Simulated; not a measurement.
# Pb2Bi2Cl2O4, PBE: a self-consistent calculation at fixed positions

Program: an electronic-structure code (development build), plane waves with its own PAW datasets. The cell matches entry 9012425 of the Crystallography Open Database, at 1.000 times its volume per atom.

## Input

Lengths are in Å, energies in eV and positions fractional. Keys for the starting density, mixing and convergence are left out.

```yaml
crystal:
  lattice:
    - [-5.62602, 0.0, 0.0]
    - [0.0, -5.574029, 0.0]
    - [2.81301, 0.0, 6.211418]
  atoms:
    - { symbol: Pb, position: [0.385, 0.75, 0.77] }
    - { symbol: Pb, position: [0.615, 0.25, 0.23] }
    - { symbol: Bi, position: [0.09, 0.75, 0.18] }
    - { symbol: Bi, position: [0.91, 0.25, 0.82] }
    - { symbol: Cl, position: [0.75, 0.75, 0.5] }
    - { symbol: Cl, position: [0.25, 0.25, 0.5] }
    - { symbol: O, position: [0.75, 0.0, 0.0] }
    - { symbol: O, position: [0.25, 0.5, 0.0] }
    - { symbol: O, position: [0.25, 0.0, 0.0] }
    - { symbol: O, position: [0.75, 0.5, 0.0] }
kpoints:
  mp_grid: { grid: [4, 3, 3], shift: [0.0, 0.0, 0.5] }
magnetization:
  spin_polarized: false
scf:
  occupations: { method: fermi_dirac }
  lower_state_search: "off"
hamiltonian:
  pseudopotentials: { kind: paw }
  xc: pbe
basis:
  ecutwfc: 420
```

## Result

- Free energy: -53037.2225 eV per cell, -5303.7222 eV per atom (its zero depends on the PAW datasets)
- Energy extrapolated to zero smearing: -53037.2225 eV per cell
- Valence electrons: 96
- k-points at the start of the run: 14
- Spin: not polarised

Electrons near each atom are the smooth valence density's integral over a sphere (radii in Å: Pb 1.40, Bi 1.40, Cl 1.28, O 0.95). The spheres may overlap, only waves up to 11 Å⁻¹ are summed, and the values aren't ionic charges.

| Atom | Electrons |
|---|---|
| Pb 1 | 11.85 |
| Pb 2 | 11.85 |
| Bi 3 | 12.68 |
| Bi 4 | 12.68 |
| Cl 5 | 6.19 |
| Cl 6 | 6.19 |
| O 7 | 5.62 |
| O 8 | 5.62 |
| O 9 | 5.62 |
| O 10 | 5.62 |

Long-wave Fourier components of the smooth valence density, as its integral over the cell times exp(-iG·r), in electrons:

| h k l | d, Å | Re | Im |
|---|---|---|---|
| 0 0 1 | 6.211 | 24.1 | 0.00 |
| 1 0 0 | 5.125 | 3.13 | 0.00 |
| 1 0 -1 | 5.125 | 3.13 | 0.00 |
| 0 1 1 | 4.149 | -0.71 | 0.00 |
| 0 1 -1 | 4.149 | 0.71 | 0.00 |
| 1 1 0 | 3.773 | 13.2 | 0.00 |
| 1 1 -1 | 3.773 | -13.2 | 0.00 |
| 1 -1 0 | 3.773 | -13.2 | 0.00 |
| 1 -1 -1 | 3.773 | 13.2 | 0.00 |
| 1 0 1 | 3.335 | 7.08 | 0.00 |
| 1 0 -2 | 3.335 | 7.08 | 0.00 |
| 0 0 2 | 3.106 | 0.49 | 0.00 |
| 1 1 1 | 2.862 | 33.0 | 0.00 |
| 1 1 -2 | 2.862 | -33.0 | 0.00 |

This state isn't known to be the ground state.
